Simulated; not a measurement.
# Pd2Cu2As2S4, r2SCAN +U: a self-consistent calculation at fixed positions

Program: an electronic-structure code (development build), plane waves with its own PAW datasets. The cell is a known structure type with other elements put in, at an estimated volume. It was generated, and needn't be a real material.

## Input

Lengths are in Å, energies in eV and positions fractional. Keys for the starting density, mixing and convergence are left out.

```yaml
crystal:
  lattice:
    - [-5.875137, 0.0, 0.0]
    - [0.0, 0.0, 3.77085]
    - [0.0, 7.969384, 1.885425]
  atoms:
    - { symbol: Pd, position: [0.75, 0.873, 0.36] }
    - { symbol: Pd, position: [0.25, 0.233, 0.64] }
    - { symbol: Cu, position: [0.751, 0.598, 0.908] }
    - { symbol: Cu, position: [0.251, 0.506, 0.092] }
    - { symbol: As, position: [0.133, 0.822, 0.46] }
    - { symbol: As, position: [0.633, 0.282, 0.54] }
    - { symbol: S, position: [0.35, 0.634, 0.832] }
    - { symbol: S, position: [0.85, 0.466, 0.168] }
    - { symbol: S, position: [0.35, 0.934, 0.232] }
    - { symbol: S, position: [0.85, 0.166, 0.768] }
kpoints:
  mp_grid: { grid: [3, 5, 3], shift: [0.5, 0.5, 0.0] }
magnetization:
  spin_polarized: true
scf:
  occupations: { method: fermi_dirac, width: 0.0408 }
hamiltonian:
  pseudopotentials: { kind: paw }
  xc: r2scan
  hubbard:
    projectors: all-electron-ortho-atomic
    sites:
      - { species: Cu, l: d, u_eff: 2.06 }
      - { species: Pd, l: d, u_eff: 0.61 }
    double_counting: amf
basis:
  ecutwfc: 500
```

## Result

- Free energy: -40589.8825 eV per cell, -4058.9882 eV per atom (its zero depends on the PAW datasets)
- Energy extrapolated to zero smearing: -40589.8737 eV per cell
- Valence electrons: 128
- k-points at the start of the run: 23
- Spin: collinear, with every site's spin moment under 0.01 μB

Electrons near each atom are the smooth valence density's integral over a sphere (radii in Å: Pd 1.40, Cu 1.40, As 1.40, S 1.32). The spheres may overlap, only waves up to 11 Å⁻¹ are summed, and the values aren't ionic charges.

| Atom | Electrons |
|---|---|
| Pd 1 | 17.50 |
| Pd 2 | 17.50 |
| Cu 3 | 18.86 |
| Cu 4 | 18.86 |
| As 5 | 14.29 |
| As 6 | 14.29 |
| S 7 | 5.42 |
| S 8 | 5.42 |
| S 9 | 5.48 |
| S 10 | 5.48 |

Long-wave Fourier components of the smooth valence density, as its integral over the cell times exp(-iG·r), in electrons:

| h k l | d, Å | Re | Im |
|---|---|---|---|
| 0 0 1 | 7.969 | -11.5 | 0.00 |
| 1 0 1 | 4.729 | -0.90 | -3.47 |
| 1 0 -1 | 4.729 | 0.90 | 3.47 |
| 0 0 2 | 3.985 | 17.2 | 0.00 |
| 0 1 0 | 3.670 | -16.2 | 5.39 |
| 0 1 1 | 3.670 | -16.2 | 5.39 |
| 1 0 2 | 3.298 | -41.5 | 4.78 |
| 1 0 -2 | 3.298 | 41.5 | -4.78 |
| 1 1 0 | 3.112 | -6.01 | 12.7 |
| 1 1 1 | 3.112 | 6.01 | -12.7 |
| 1 -1 0 | 3.112 | 12.5 | -6.02 |
| 1 -1 -1 | 3.112 | -12.5 | 6.02 |
| 0 1 2 | 3.075 | -49.6 | 16.9 |
| 0 1 -1 | 3.075 | -49.6 | 16.9 |

This state isn't known to be the ground state.
